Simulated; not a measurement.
# Si4Pr4, PBE +U: a self-consistent calculation at fixed positions

Program: an electronic-structure code (development build), plane waves with its own PAW datasets. The cell is a known structure type with other elements put in, at an estimated volume. It was generated, and needn't be a real material.

## Input

Lengths are in Å, energies in eV and positions fractional. Keys for the starting density, mixing and convergence are left out.

```yaml
crystal:
  lattice:
    - [7.89662651, 0.0, 0.0]
    - [0.0, 4.28149515, 0.0]
    - [0.0, 0.0, 5.99613277]
  atoms:
    - { symbol: Si, position: [0.0032, 0.25, 0.611] }
    - { symbol: Si, position: [0.4968, 0.75, 0.111] }
    - { symbol: Si, position: [0.5032, 0.25, 0.889] }
    - { symbol: Si, position: [0.9968, 0.75, 0.389] }
    - { symbol: Pr, position: [0.178, 0.25, 0.125], spin: 2.0 }
    - { symbol: Pr, position: [0.322, 0.75, 0.625], spin: 2.0 }
    - { symbol: Pr, position: [0.678, 0.25, 0.375], spin: 2.0 }
    - { symbol: Pr, position: [0.822, 0.75, 0.875], spin: 2.0 }
kpoints:
  mp_grid: { grid: [3, 4, 3], shift: [0.0, 0.5, 0.0] }
magnetization:
  spin_polarized: true
scf:
  occupations: { method: fermi_dirac }
hamiltonian:
  pseudopotentials: { kind: paw }
  xc: pbe
  hubbard:
    projectors: all-electron-ortho-atomic
    sites: [{ species: Pr, l: f, u_eff: 4.77 }]
basis:
  ecutwfc: 420
```

## Result

- Free energy: -30283.9109 eV per cell, -3785.4889 eV per atom (its zero depends on the PAW datasets)
- Energy extrapolated to zero smearing: -30283.8133 eV per cell
- Valence electrons: 68
- k-points at the start of the run: 18 (the crystal's symmetry wasn't imposed)
- Spin: collinear
- Total spin moment of the cell: about 10.1 μB

Electrons near each atom are the smooth valence density's integral over a sphere (radii in Å: Si 1.40, Pr 1.40). The spheres may overlap, only waves up to 11 Å⁻¹ are summed, and the values aren't ionic charges. The spin moments are the program's own, from other spheres that don't overlap.

| Atom | Electrons | Spin moment, μB |
|---|---|---|
| Si 1 | 3.35 | -0.02 |
| Si 2 | 3.35 | -0.02 |
| Si 3 | 3.35 | -0.02 |
| Si 4 | 3.35 | -0.02 |
| Pr 5 | 10.41 | 2.13 |
| Pr 6 | 10.41 | 2.13 |
| Pr 7 | 10.41 | 2.13 |
| Pr 8 | 10.41 | 2.13 |

Long-wave Fourier components of the smooth valence density, as its integral over the cell times exp(-iG·r), in electrons:

| h k l | d, Å | Re | Im |
|---|---|---|---|
| 1 0 1 | 4.775 | 3.41 | 0.00 |
| 1 0 -1 | 4.775 | 3.41 | 0.00 |
| 2 0 0 | 3.948 | -11.2 | 0.00 |
| 0 1 1 | 3.484 | -14.8 | 0.00 |
| 0 1 -1 | 3.484 | 14.8 | 0.00 |
| 2 0 1 | 3.298 | -14.0 | 0.00 |
| 2 0 -1 | 3.298 | 14.0 | 0.00 |
| 1 1 1 | 3.188 | -15.3 | 0.00 |
| 1 1 -1 | 3.188 | -15.3 | 0.00 |
| 1 -1 1 | 3.188 | 15.3 | 0.00 |
| 1 -1 -1 | 3.188 | 15.3 | 0.00 |
| 0 0 2 | 2.998 | 0.55 | 0.00 |
| 2 1 0 | 2.902 | -16.7 | 0.00 |
| 2 -1 0 | 2.902 | 16.7 | 0.00 |

This state isn't known to be the ground state. An open f shell has many self-consistent states, and a run often ends in a higher one.
